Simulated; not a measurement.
# O2Rb2Hg, Hartree-Fock: a self-consistent calculation at fixed positions

Program: an electronic-structure code (development build), plane waves with its own PAW datasets. The cell is strained, with displaced atoms. It was generated, and needn't be a real material.

## Input

Lengths are in Å, energies in eV and positions fractional. Keys for the starting density, mixing and convergence are left out.

```yaml
crystal:
  lattice:
    - [0.037522, 4.021402, 0.007817]
    - [4.058101, 0.037522, -0.046069]
    - [2.126955, 2.016033, -7.172337]
  atoms:
    - { symbol: O, position: [0.147188, 0.138281, 0.716019] }
    - { symbol: O, position: [0.858129, 0.867179, 0.279123] }
    - { symbol: Rb, position: [0.330813, 0.328351, 0.321966] }
    - { symbol: Rb, position: [0.669671, 0.663438, 0.680723] }
    - { symbol: Hg, position: [0.993263, 0.99955, 0.998156] }
kpoints:
  mp_grid: { grid: [3, 3, 2], shift: [0, 0, 0] }
magnetization:
  spin_polarized: false
scf:
  occupations: { method: gaussian, width: 0.0737 }
hamiltonian:
  pseudopotentials: { kind: paw }
  xc: hf
basis:
  ecutwfc: 420
```

## Result

The hybrid ran on the mesh above. Its free energy and density were then corrected to a 5×5×3 mesh, by adding the change that a PBE run showed between the two meshes.

- Free energy: -21253.9654 eV per cell, -4250.7931 eV per atom (its zero depends on the PAW datasets)
- Valence electrons: 50
- k-points at the start of the run: 10
- Spin: not polarised

Electrons near each atom are the smooth valence density's integral over a sphere (radii in Å: O 0.95, Rb 1.40, Hg 1.40). The spheres may overlap, only waves up to 11 Å⁻¹ are summed, and the values aren't ionic charges.

| Atom | Electrons |
|---|---|
| O 1 | 5.69 |
| O 2 | 5.69 |
| Rb 3 | 7.49 |
| Rb 4 | 7.49 |
| Hg 5 | 18.79 |

Long-wave Fourier components of the smooth valence density, as the integral over the cell of the density times exp(-iG·r), in electrons:

| h k l | d, Å | Re | Im |
|---|---|---|---|
| 0 0 1 | 7.152 | 9.10 | 0.23 |
| 0 1 1 | 3.926 | 15.1 | 0.10 |
| 0 1 0 | 3.880 | 16.4 | -0.22 |
| 1 0 0 | 3.875 | 16.1 | 0.52 |
| 1 0 1 | 3.867 | 15.4 | 0.86 |
| 0 0 2 | 3.576 | -2.15 | 0.14 |
| 0 1 2 | 3.125 | 13.0 | 0.30 |
| 1 0 -1 | 3.080 | 13.0 | 0.72 |
| 1 0 2 | 3.067 | 13.0 | 0.57 |
| 0 1 -1 | 3.056 | 13.1 | 0.44 |
| 1 1 1 | 2.883 | 28.9 | 0.65 |
| 1 -1 0 | 2.830 | 28.4 | 0.27 |
| 1 1 2 | 2.686 | 7.17 | 0.76 |
| 1 1 0 | 2.662 | 5.99 | 0.47 |

This state isn't known to be the ground state.
